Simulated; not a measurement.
# Hg2S2GeLiAl, a composed functional: a self-consistent calculation at fixed positions

Program: an electronic-structure code (development build), plane waves with its own PAW datasets. The cell is a stack of two films. It was generated, and needn't be a real material.

## Input

Lengths are in Å, energies in eV and positions fractional. Keys for the starting density, mixing and convergence are left out.

```yaml
crystal:
  lattice:
    - [4.21694, -0.048739, -0.032386]
    - [2.06626, 3.601055, 0.007917]
    - [-0.082017, 0.070504, 10.623155]
  atoms:
    - { symbol: Hg, position: [0.603507, 0.523123, 0.1049] }
    - { symbol: Hg, position: [0.919847, 0.84695, 0.420246] }
    - { symbol: S, position: [0.90424, 0.857521, 0.18005] }
    - { symbol: S, position: [0.284558, 0.174624, 0.494248] }
    - { symbol: Ge, position: [0.185566, 0.165394, 0.944813] }
    - { symbol: Li, position: [0.17913, 0.125828, 0.71412] }
    - { symbol: Al, position: [0.90778, 0.776406, 0.835218] }
kpoints:
  mp_grid: { grid: [5, 5, 2], shift: [0.0, 0.5, 0.0] }
magnetization:
  spin_polarized: false
scf:
  occupations: { method: fermi_dirac }
  lower_state_search: "off"
hamiltonian:
  pseudopotentials: { kind: paw }
  xc: { exchange: { rpbe: 0.38, rpw86: 0.62 }, correlation: pbe }
basis:
  ecutwfc: 420
```

## Result

- Free energy: -34630.1898 eV per cell, -4947.1700 eV per atom (its zero depends on the PAW datasets)
- Energy extrapolated to zero smearing: -34630.1637 eV per cell
- Valence electrons: 72
- k-points at the start of the run: 26
- Spin: not polarised

Electrons near each atom are the smooth valence density's integral over a sphere (radii in Å: Hg 1.40, S 1.32, Ge 1.40, Li 1.40, Al 1.40). The spheres may overlap, only waves up to 11 Å⁻¹ are summed, and the values aren't ionic charges.

| Atom | Electrons |
|---|---|
| Hg 1 | 18.62 |
| Hg 2 | 18.61 |
| S 3 | 5.38 |
| S 4 | 5.33 |
| Ge 5 | 12.93 |
| Li 6 | 2.83 |
| Al 7 | 1.95 |

Long-wave Fourier components of the smooth valence density, as its integral over the cell times exp(-iG·r), in electrons:

| h k l | d, Å | Re | Im |
|---|---|---|---|
| 0 0 1 | 10.621 | 8.48 | -16.6 |
| 0 0 2 | 5.311 | 21.4 | 3.04 |
| 1 0 0 | 3.681 | 9.17 | 2.91 |
| 0 1 0 | 3.624 | 4.74 | 3.55 |
| 1 1 0 | 3.608 | 0.99 | -3.18 |
| 0 0 3 | 3.541 | -7.46 | -18.8 |
| 1 0 -1 | 3.500 | -28.2 | -4.95 |
| 1 0 1 | 3.457 | 1.10 | -2.31 |
| 0 1 1 | 3.444 | -1.00 | -6.17 |
| 1 1 -1 | 3.423 | -3.72 | -15.0 |
| 0 1 -1 | 3.417 | -26.2 | -18.0 |
| 1 1 1 | 3.410 | 11.3 | -34.3 |
| 1 0 -2 | 3.054 | -4.96 | -23.8 |
| 0 1 2 | 3.012 | 2.67 | 16.4 |

This state isn't known to be the ground state.
